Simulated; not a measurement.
# Zr4O4Se4, PBE: a self-consistent calculation at fixed positions

Program: an electronic-structure code (development build), plane waves with its own PAW datasets. The cell is a known structure type with other elements put in, at an estimated volume. It was generated, and needn't be a real material.

## Input

Lengths are in Å, energies in eV and positions fractional. Keys for the starting density, mixing and convergence are left out.

```yaml
crystal:
  lattice:
    - [5.975491, 0.0, 0.0]
    - [0.0, 5.975491, 0.0]
    - [0.0, 0.0, 5.975491]
  atoms:
    - { symbol: Zr, position: [0.307, 0.307, 0.307] }
    - { symbol: Zr, position: [0.193, 0.693, 0.807] }
    - { symbol: Zr, position: [0.807, 0.193, 0.693] }
    - { symbol: Zr, position: [0.693, 0.807, 0.193] }
    - { symbol: O, position: [0.928, 0.928, 0.928] }
    - { symbol: O, position: [0.572, 0.072, 0.428] }
    - { symbol: O, position: [0.428, 0.572, 0.072] }
    - { symbol: O, position: [0.072, 0.428, 0.572] }
    - { symbol: Se, position: [0.572, 0.572, 0.572] }
    - { symbol: Se, position: [0.928, 0.428, 0.072] }
    - { symbol: Se, position: [0.072, 0.928, 0.428] }
    - { symbol: Se, position: [0.428, 0.072, 0.928] }
kpoints:
  mp_grid: { grid: [3, 3, 3], shift: [0.0, 0.0, 0.0] }
magnetization:
  spin_polarized: false
scf:
  occupations: { method: tetrahedron }
  lower_state_search: "off"
hamiltonian:
  pseudopotentials: { kind: paw }
  xc: pbe
basis:
  ecutwfc: 420
```

## Result

- Free energy: -40898.0981 eV per cell, -3408.1748 eV per atom (its zero depends on the PAW datasets)
- Valence electrons: 136
- k-points at the start of the run: 4
- Spin: not polarised

Electrons near each atom are the smooth valence density's integral over a sphere (radii in Å: Zr 1.40, O 0.95, Se 1.40). The spheres may overlap, only waves up to 11 Å⁻¹ are summed, and the values aren't ionic charges.

| Atom | Electrons |
|---|---|
| Zr 1 | 9.90 |
| Zr 2 | 9.90 |
| Zr 3 | 9.90 |
| Zr 4 | 9.90 |
| O 5 | 5.64 |
| O 6 | 5.64 |
| O 7 | 5.64 |
| O 8 | 5.64 |
| Se 9 | 15.22 |
| Se 10 | 15.22 |
| Se 11 | 15.22 |
| Se 12 | 15.22 |

Long-wave Fourier components of the smooth valence density, as its integral over the cell times exp(-iG·r), in electrons:

| h k l | d, Å | Re | Im |
|---|---|---|---|
| 0 1 1 | 4.225 | 0.00 | -1.86 |
| 0 1 -1 | 4.225 | 0.00 | -1.86 |
| 1 0 1 | 4.225 | 0.00 | -1.86 |
| 1 0 -1 | 4.225 | 0.00 | 1.86 |
| 1 1 0 | 4.225 | 0.00 | -1.86 |
| 1 -1 0 | 4.225 | 0.00 | -1.86 |
| 1 1 1 | 3.450 | -21.7 | 16.5 |
| 1 1 -1 | 3.450 | -21.7 | -16.5 |
| 1 -1 1 | 3.450 | -21.7 | -16.5 |
| 1 -1 -1 | 3.450 | -21.7 | 16.5 |
| 0 0 2 | 2.988 | 20.7 | 0.00 |
| 0 2 0 | 2.988 | 20.7 | 0.00 |
| 2 0 0 | 2.988 | 20.7 | 0.00 |
| 0 1 2 | 2.672 | 0.00 | 35.5 |

This state isn't known to be the ground state.
